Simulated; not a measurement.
# Cu2Sc2O4, r2SCAN: a self-consistent calculation at fixed positions

Program: an electronic-structure code (development build), plane waves with its own PAW datasets. The cell matches entry 4000168 of the Crystallography Open Database, at 1.013 times its volume per atom.

## Input

Lengths are in Å, energies in eV and positions fractional. Keys for the starting density, mixing and convergence are left out.

```yaml
crystal:
  lattice:
    - [3.26129385, 0.0, 0.0]
    - [-1.63064693, 2.82436564, 0.0]
    - [0.0, 0.0, 11.48563578]
  atoms:
    - { symbol: Cu, position: [0.3333, 0.6667, 0.25] }
    - { symbol: Cu, position: [0.6666, 0.3333, 0.75] }
    - { symbol: Sc, position: [0.0, 0.0, 0.0] }
    - { symbol: Sc, position: [0.0, 0.0, 0.5] }
    - { symbol: O, position: [0.3333, 0.6667, 0.09] }
    - { symbol: O, position: [0.6666, 0.3333, 0.59] }
    - { symbol: O, position: [0.3333, 0.6667, 0.41] }
    - { symbol: O, position: [0.6667, 0.3334, 0.91] }
kpoints:
  mp_grid: { grid: [6, 6, 2], shift: [0.0, 0.0, 0.5] }
magnetization:
  spin_polarized: false
scf:
  occupations: { method: gaussian, width: 0.015 }
  lower_state_search: "off"
hamiltonian:
  pseudopotentials: { kind: paw }
  xc: r2scan
basis:
  ecutwfc: 500
```

## Result

- Free energy: -19828.2867 eV per cell, -2478.5358 eV per atom (its zero depends on the PAW datasets)
- Energy extrapolated to zero smearing: -19828.2867 eV per cell
- Valence electrons: 84
- k-points at the start of the run: 36
- Spin: not polarised

Electrons near each atom are the smooth valence density's integral over a sphere (radii in Å: Cu 1.40, Sc 1.40, O 0.95). The spheres may overlap, only waves up to 11 Å⁻¹ are summed, and the values aren't ionic charges.

| Atom | Electrons |
|---|---|
| Cu 1 | 18.93 |
| Cu 2 | 18.93 |
| Sc 3 | 9.79 |
| Sc 4 | 9.79 |
| O 5 | 5.79 |
| O 6 | 5.79 |
| O 7 | 5.79 |
| O 8 | 5.79 |

Long-wave Fourier components of the smooth valence density, as its integral over the cell times exp(-iG·r), in electrons:

| h k l | d, Å | Re | Im |
|---|---|---|---|
| 0 0 2 | 5.743 | -7.28 | 0.00 |
| 0 0 4 | 2.871 | 29.6 | 0.00 |
| 0 1 0 | 2.824 | -11.0 | 0.00 |
| 1 -1 0 | 2.824 | -11.0 | -0.01 |
| 1 0 0 | 2.824 | -11.0 | -0.01 |
| 0 1 1 | 2.743 | 32.0 | 0.00 |
| 0 1 -1 | 2.743 | -32.0 | 0.00 |
| 1 -1 1 | 2.743 | 32.0 | 0.01 |
| 1 -1 -1 | 2.743 | -32.0 | -0.01 |
| 1 0 1 | 2.743 | -32.0 | -0.01 |
| 1 0 -1 | 2.743 | 32.0 | 0.01 |
| 0 1 2 | 2.534 | 20.7 | 0.00 |
| 0 1 -2 | 2.534 | 20.7 | 0.00 |
| 1 -1 2 | 2.534 | 20.7 | 0.00 |

This state isn't known to be the ground state.
